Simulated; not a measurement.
# YSn3, a composed functional: a self-consistent calculation at fixed positions

Program: an electronic-structure code (development build), plane waves with its own PAW datasets. The cell is a known structure type with other elements put in, at an estimated volume. It was generated, and needn't be a real material.

## Input

Lengths are in Å, energies in eV and positions fractional. Keys for the starting density, mixing and convergence are left out.

```yaml
crystal:
  lattice:
    - [4.802273, 0.0, 0.0]
    - [0.0, 4.802273, 0.0]
    - [0.0, 0.0, 4.802273]
  atoms:
    - { symbol: "Y", position: [0.0, 0.0, 0.0] }
    - { symbol: Sn, position: [0.0, 0.5, 0.5] }
    - { symbol: Sn, position: [0.5, 0.0, 0.5] }
    - { symbol: Sn, position: [0.5, 0.5, 0.0] }
kpoints:
  mp_grid: { grid: [4, 4, 4], shift: [0.0, 0.0, 0.0] }
magnetization:
  spin_polarized: false
scf:
  occupations: { method: cold, width: 0.0248 }
  lower_state_search: "off"
hamiltonian:
  pseudopotentials: { kind: paw }
  xc: { exchange: r2scan, correlation: pbe }
basis:
  ecutwfc: 500
```

## Result

- Free energy: -21975.2937 eV per cell, -5493.8234 eV per atom (its zero depends on the PAW datasets)
- Energy extrapolated to zero smearing: -21975.2933 eV per cell
- Valence electrons: 53
- k-points at the start of the run: 10
- Spin: not polarised

Electrons near each atom are the smooth valence density's integral over a sphere (radii in Å: Y 1.40, Sn 1.40). The spheres may overlap, only waves up to 11 Å⁻¹ are summed, and the values aren't ionic charges.

| Atom | Electrons |
|---|---|
| Y 1 | 8.73 |
| Sn 2 | 12.15 |
| Sn 3 | 12.15 |
| Sn 4 | 12.15 |

Long-wave Fourier components of the smooth valence density, as its integral over the cell times exp(-iG·r), in electrons:

| h k l | d, Å | Re | Im |
|---|---|---|---|
| 0 0 1 | 4.802 | -3.23 | 0.00 |
| 0 1 0 | 4.802 | -3.23 | 0.00 |
| 1 0 0 | 4.802 | -3.23 | 0.00 |
| 0 1 1 | 3.396 | -3.18 | 0.00 |
| 0 1 -1 | 3.396 | -3.18 | 0.00 |
| 1 0 1 | 3.396 | -3.18 | 0.00 |
| 1 0 -1 | 3.396 | -3.18 | 0.00 |
| 1 1 0 | 3.396 | -3.18 | 0.00 |
| 1 -1 0 | 3.396 | -3.18 | 0.00 |
| 1 1 1 | 2.773 | 27.4 | 0.00 |
| 1 1 -1 | 2.773 | 27.4 | 0.00 |
| 1 -1 1 | 2.773 | 27.4 | 0.00 |
| 1 -1 -1 | 2.773 | 27.4 | 0.00 |
| 0 0 2 | 2.401 | 23.3 | 0.00 |

This state isn't known to be the ground state.
